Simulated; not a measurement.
# Ir2SmO6Ag3, revPBE: a self-consistent calculation at fixed positions

Program: an electronic-structure code (development build), plane waves with its own PAW datasets. The cell is a known structure type with other elements put in, then strained and with its atoms displaced. It was generated, and needn't be a real material.

## Input

Lengths are in Å, energies in eV and positions fractional. Keys for the starting density, mixing and convergence are left out.

```yaml
crystal:
  lattice:
    - [2.726269, 4.748454, -0.007325]
    - [2.752144, -4.763404, 0.020817]
    - [1.84887, 0.014131, -6.260619]
  atoms:
    - { symbol: Ir, position: [0.307872, 0.6624, 0.993823] }
    - { symbol: Ir, position: [0.651957, 0.332139, 0.996334] }
    - { symbol: Sm, position: [0.994779, 0.007091, 0.006795] }
    - { symbol: O, position: [0.421411, 0.410334, 0.797131] }
    - { symbol: O, position: [0.583663, 0.581456, 0.195671] }
    - { symbol: O, position: [0.71381, 0.064374, 0.840397] }
    - { symbol: O, position: [0.939413, 0.300813, 0.163932] }
    - { symbol: O, position: [0.276889, 0.936176, 0.150151] }
    - { symbol: O, position: [0.061015, 0.721743, 0.84432] }
    - { symbol: Ag, position: [0.827554, 0.167063, 0.500842] }
    - { symbol: Ag, position: [0.173342, 0.812923, 0.507798] }
    - { symbol: Ag, position: [0.521145, 0.52028, 0.493355] }
kpoints:
  mp_grid: { grid: [4, 4, 3], shift: [0.0, 0.0, 0.5] }
magnetization:
  spin_polarized: false
scf:
  occupations: { method: fermi_dirac }
  lower_state_search: "off"
hamiltonian:
  pseudopotentials: { kind: paw }
  xc: revpbe
basis:
  ecutwfc: 420
```

## Result

- Free energy: -58332.2935 eV per cell, -4861.0245 eV per atom (its zero depends on the PAW datasets)
- Energy extrapolated to zero smearing: -58331.9846 eV per cell
- Valence electrons: 143
- k-points at the start of the run: 26
- Spin: not polarised

Electrons near each atom are the smooth valence density's integral over a sphere (radii in Å: Ir 1.40, Sm 1.40, O 0.95, Ag 1.40). The spheres may overlap, only waves up to 11 Å⁻¹ are summed, and the values aren't ionic charges.

| Atom | Electrons |
|---|---|
| Ir 1 | 16.36 |
| Ir 2 | 16.20 |
| Sm 3 | 14.32 |
| O 4 | 5.72 |
| O 5 | 5.73 |
| O 6 | 5.73 |
| O 7 | 5.76 |
| O 8 | 5.76 |
| O 9 | 5.79 |
| Ag 10 | 18.07 |
| Ag 11 | 18.02 |
| Ag 12 | 18.56 |

Long-wave Fourier components of the smooth valence density, as its integral over the cell times exp(-iG·r), in electrons:

| h k l | d, Å | Re | Im |
|---|---|---|---|
| 0 0 1 | 6.265 | 7.62 | 0.65 |
| 1 -1 0 | 4.756 | -6.22 | -0.51 |
| 0 1 0 | 4.615 | -5.24 | 2.03 |
| 1 0 0 | 4.588 | -2.92 | 0.95 |
| 0 1 1 | 4.242 | 0.54 | -2.14 |
| 1 0 1 | 4.236 | 2.15 | -3.70 |
| 1 -1 1 | 3.799 | -1.70 | -4.05 |
| 1 -1 -1 | 3.777 | -2.96 | -0.74 |
| 0 1 -1 | 3.347 | 1.82 | -3.62 |
| 1 0 -1 | 3.329 | 0.85 | -2.62 |
| 0 0 2 | 3.132 | 54.1 | -0.17 |
| 1 0 2 | 2.950 | -0.98 | -2.46 |
| 0 1 2 | 2.947 | 0.27 | 0.21 |
| 1 -2 0 | 2.723 | -28.0 | 3.64 |

This state isn't known to be the ground state.
